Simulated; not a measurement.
# Be2Sc2P2, PBE: a self-consistent calculation at fixed positions

Program: an electronic-structure code (development build), plane waves with its own PAW datasets. The cell is a known structure type with other elements put in, then strained and with its atoms displaced. It was generated, and needn't be a real material.

## Input

Lengths are in Å, energies in eV and positions fractional. Keys for the starting density, mixing and convergence are left out.

```yaml
crystal:
  lattice:
    - [3.856156, 0.004139, 7.1e-05]
    - [0.004139, 3.848547, -0.004301]
    - [0.000119, -0.007173, 6.422275]
  atoms:
    - { symbol: Be, position: [0.011192, 0.989188, 0.004868] }
    - { symbol: Be, position: [0.505139, 0.51392, 0.98492] }
    - { symbol: Sc, position: [0.503891, 0.007324, 0.663484] }
    - { symbol: Sc, position: [0.018255, 0.509172, 0.359337] }
    - { symbol: P, position: [0.515753, 0.992996, 0.218538] }
    - { symbol: P, position: [0.993217, 0.500682, 0.778561] }
kpoints:
  mp_grid: { grid: [5, 5, 3], shift: [0.0, 0.5, 0.0] }
magnetization:
  spin_polarized: false
scf:
  occupations: { method: methfessel_paxton, width: 0.052 }
  lower_state_search: "off"
hamiltonian:
  pseudopotentials: { kind: paw }
  xc: pbe
basis:
  ecutwfc: 420
```

## Result

- Free energy: -5972.0800 eV per cell, -995.3467 eV per atom (its zero depends on the PAW datasets)
- Energy extrapolated to zero smearing: -5972.0795 eV per cell
- Valence electrons: 36
- k-points at the start of the run: 38
- Spin: not polarised

Electrons near each atom are the smooth valence density's integral over a sphere (radii in Å: Be 1.31, Sc 1.40, P 1.39). The spheres may overlap, only waves up to 11 Å⁻¹ are summed, and the values aren't ionic charges.

| Atom | Electrons |
|---|---|
| Be 1 | 1.87 |
| Be 2 | 1.89 |
| Sc 3 | 9.58 |
| Sc 4 | 9.54 |
| P 5 | 4.58 |
| P 6 | 4.66 |

Long-wave Fourier components of the smooth valence density, as its integral over the cell times exp(-iG·r), in electrons:

| h k l | d, Å | Re | Im |
|---|---|---|---|
| 0 0 1 | 6.422 | -6.49 | 0.91 |
| 1 0 0 | 3.856 | -0.05 | -0.33 |
| 0 1 0 | 3.849 | 0.01 | 0.39 |
| 1 0 1 | 3.306 | -1.47 | -6.53 |
| 1 0 -1 | 3.306 | -0.18 | 7.42 |
| 0 1 -1 | 3.304 | 0.18 | -6.72 |
| 0 1 1 | 3.298 | 1.51 | 6.82 |
| 0 0 2 | 3.211 | -6.82 | 0.65 |
| 1 1 0 | 2.727 | -13.5 | 1.37 |
| 1 -1 0 | 2.721 | -13.5 | 0.30 |
| 1 1 -1 | 2.511 | 5.70 | -0.31 |
| 1 1 1 | 2.509 | 6.69 | -1.28 |
| 1 -1 1 | 2.507 | 6.76 | -0.59 |
| 1 -1 -1 | 2.504 | 5.69 | 0.31 |

This state isn't known to be the ground state.
